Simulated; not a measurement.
# InNHo3, r2SCAN: a self-consistent calculation at fixed positions

Program: an electronic-structure code (development build), plane waves with its own PAW datasets. The cell matches entry 1533899 of the Crystallography Open Database, at 1.040 times its volume per atom.

## Input

Lengths are in Å, energies in eV and positions fractional. Keys for the starting density, mixing and convergence are left out.

```yaml
crystal:
  lattice:
    - [4.824383, 0.0, 0.0]
    - [0.0, 4.824383, 0.0]
    - [0.0, 0.0, 4.824383]
  atoms:
    - { symbol: In, position: [0.0, 0.0, 0.0] }
    - { symbol: "N", position: [0.5, 0.5, 0.5] }
    - { symbol: Ho, position: [0.5, 0.5, 0.0] }
    - { symbol: Ho, position: [0.0, 0.5, 0.5] }
    - { symbol: Ho, position: [0.5, 0.0, 0.5] }
kpoints:
  mp_grid: { grid: [4, 4, 4], shift: [0.0, 0.0, 0.0] }
magnetization:
  spin_polarized: false
scf:
  occupations: { method: fermi_dirac, width: 0.0108 }
  lower_state_search: "off"
hamiltonian:
  pseudopotentials: { kind: paw }
  xc: r2scan
basis:
  ecutwfc: 500
```

## Result

- Free energy: -39984.8595 eV per cell, -7996.9719 eV per atom (its zero depends on the PAW datasets)
- Energy extrapolated to zero smearing: -39984.8464 eV per cell
- Valence electrons: 81
- k-points at the start of the run: 10
- Spin: not polarised

Electrons near each atom are the smooth valence density's integral over a sphere (radii in Å: In 1.40, N 1.02, Ho 1.40). The spheres may overlap, only waves up to 11 Å⁻¹ are summed, and the values aren't ionic charges.

| Atom | Electrons |
|---|---|
| In 1 | 11.55 |
| N 2 | 4.87 |
| Ho 3 | 18.96 |
| Ho 4 | 18.96 |
| Ho 5 | 18.96 |

Long-wave Fourier components of the smooth valence density, as its integral over the cell times exp(-iG·r), in electrons:

| h k l | d, Å | Re | Im |
|---|---|---|---|
| 0 0 1 | 4.824 | -11.3 | 0.00 |
| 0 1 0 | 4.824 | -11.3 | 0.00 |
| 1 0 0 | 4.824 | -11.3 | 0.00 |
| 0 1 1 | 3.411 | -2.36 | 0.00 |
| 0 1 -1 | 3.411 | -2.36 | 0.00 |
| 1 0 1 | 3.411 | -2.36 | 0.00 |
| 1 0 -1 | 3.411 | -2.36 | 0.00 |
| 1 1 0 | 3.411 | -2.36 | 0.00 |
| 1 -1 0 | 3.411 | -2.36 | 0.00 |
| 1 1 1 | 2.785 | 42.2 | 0.00 |
| 1 1 -1 | 2.785 | 42.2 | 0.00 |
| 1 -1 1 | 2.785 | 42.2 | 0.00 |
| 1 -1 -1 | 2.785 | 42.2 | 0.00 |
| 0 0 2 | 2.412 | 43.2 | 0.00 |

A later search on this cell and these settings reached a state 67 meV per atom lower, so the state above isn't the ground state.
